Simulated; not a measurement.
# CsF, PBE: a self-consistent calculation at fixed positions

Program: an electronic-structure code (development build), plane waves with its own PAW datasets. The system is an isolated atom, molecule or cluster in a periodic box.

## Input

Lengths are in Å, energies in eV and positions fractional. Keys for the starting density, mixing and convergence are left out.

```yaml
crystal:
  lattice:
    - [8.82933, 0.0, 0.0]
    - [0.0, 11.904398, 0.0]
    - [0.0, 0.0, 10.045346]
  atoms:
    - { symbol: Cs, position: [0.55247, 0.121167, 0.069717] }
    - { symbol: F, position: [0.461673, 0.327048, 0.838522] }
kpoints:
  mp_grid: { grid: [1, 1, 1], shift: [0.0, 0.0, 0.0] }
magnetization:
  spin_polarized: false
scf:
  occupations: { method: fermi_dirac }
  lower_state_search: "off"
hamiltonian:
  pseudopotentials: { kind: paw }
  xc: pbe
basis:
  ecutwfc: 420
```

## Result

- Free energy: -6478.7726 eV per cell, -3239.3863 eV per atom (its zero depends on the PAW datasets)
- Energy extrapolated to zero smearing: -6478.7697 eV per cell
- Valence electrons: 16
- k-points at the start of the run: 1
- Spin: not polarised

Electrons near each atom are the smooth valence density's integral over a sphere (radii in Å: Cs 1.40, F 0.96). The spheres may overlap, only waves up to 11 Å⁻¹ are summed, and the values aren't ionic charges.

| Atom | Electrons |
|---|---|
| Cs 1 | 6.65 |
| F 2 | 6.58 |

Long-wave Fourier components of the smooth valence density, as its integral over the cell times exp(-iG·r), in electrons:

| h k l | d, Å | Re | Im |
|---|---|---|---|
| 0 1 0 | 11.904 | 1.99 | -12.0 |
| 0 0 1 | 10.045 | 10.8 | 3.26 |
| 1 0 0 | 8.829 | -14.2 | 0.57 |
| 0 1 1 | 7.677 | 6.29 | -12.9 |
| 0 1 -1 | 7.677 | -0.76 | -2.74 |
| 1 1 0 | 7.092 | -1.42 | 13.2 |
| 1 -1 0 | 7.092 | -1.38 | -8.33 |
| 1 0 1 | 6.632 | -7.04 | -2.24 |
| 1 0 -1 | 6.632 | -11.8 | 4.32 |
| 0 2 0 | 5.952 | -3.71 | -0.49 |
| 1 1 1 | 5.793 | -5.18 | 11.3 |
| 1 1 -1 | 5.793 | 1.72 | 5.98 |
| 1 -1 1 | 5.793 | 0.76 | 1.25 |
| 1 -1 -1 | 5.793 | -6.09 | -11.6 |

This state isn't known to be the ground state.
